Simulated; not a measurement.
# Ba2Ti2O6, r2SCAN: a self-consistent calculation at fixed positions

Program: an electronic-structure code (development build), plane waves with its own PAW datasets. The cell matches entry 2100862 of the Crystallography Open Database, at 0.989 times its volume per atom.

## Input

Lengths are in Å, energies in eV and positions fractional. Keys for the starting density, mixing and convergence are left out.

```yaml
crystal:
  lattice:
    - [7.98136802, 0.0, 0.0]
    - [0.0, 3.99068401, 0.0]
    - [0.0, 0.0, 3.99068401]
  atoms:
    - { symbol: Ba, position: [0.25, 0.5, 0.5] }
    - { symbol: Ba, position: [0.75, 0.5, 0.5] }
    - { symbol: Ti, position: [0.0, 0.0, 0.0] }
    - { symbol: Ti, position: [0.5, 0.0, 0.0] }
    - { symbol: O, position: [0.25, 0.0, 0.0] }
    - { symbol: O, position: [0.75, 0.0, 0.0] }
    - { symbol: O, position: [0.0, 0.5, 0.0] }
    - { symbol: O, position: [0.5, 0.5, 0.0] }
    - { symbol: O, position: [0.0, 0.0, 0.5] }
    - { symbol: O, position: [0.5, 0.0, 0.5] }
kpoints:
  mp_grid: { grid: [3, 5, 5], shift: [0.5, 0.5, 0.5] }
magnetization:
  spin_polarized: false
scf:
  occupations: { method: fermi_dirac, width: 0.1286 }
hamiltonian:
  pseudopotentials: { kind: paw }
  xc: r2scan
basis:
  ecutwfc: 500
```

## Result

- Free energy: -20367.5911 eV per cell, -2036.7591 eV per atom (its zero depends on the PAW datasets)
- Energy extrapolated to zero smearing: -20367.5910 eV per cell
- Valence electrons: 80
- k-points at the start of the run: 12
- Spin: not polarised

Electrons near each atom are the smooth valence density's integral over a sphere (radii in Å: Ba 1.40, Ti 1.40, O 0.95). The spheres may overlap, only waves up to 11 Å⁻¹ are summed, and the values aren't ionic charges.

| Atom | Electrons |
|---|---|
| Ba 1 | 7.44 |
| Ba 2 | 7.44 |
| Ti 3 | 11.67 |
| Ti 4 | 11.67 |
| O 5 | 5.75 |
| O 6 | 5.75 |
| O 7 | 5.75 |
| O 8 | 5.75 |
| O 9 | 5.75 |
| O 10 | 5.75 |

Long-wave Fourier components of the smooth valence density, as its integral over the cell times exp(-iG·r), in electrons:

| h k l | d, Å | Re | Im |
|---|---|---|---|
| 0 0 1 | 3.991 | 17.0 | 0.00 |
| 0 1 0 | 3.991 | 17.0 | 0.00 |
| 2 0 0 | 3.991 | 17.0 | 0.00 |
| 0 1 1 | 2.822 | 10.9 | 0.00 |
| 0 1 -1 | 2.822 | 10.9 | 0.00 |
| 2 0 1 | 2.822 | 10.9 | 0.00 |
| 2 0 -1 | 2.822 | 10.9 | 0.00 |
| 2 1 0 | 2.822 | 10.9 | 0.00 |
| 2 -1 0 | 2.822 | 10.9 | 0.00 |
| 2 1 1 | 2.304 | -14.2 | 0.00 |
| 2 1 -1 | 2.304 | -14.2 | 0.00 |
| 2 -1 1 | 2.304 | -14.2 | 0.00 |
| 2 -1 -1 | 2.304 | -14.2 | 0.00 |
| 0 0 2 | 1.995 | 29.6 | 0.00 |

This state isn't known to be the ground state.
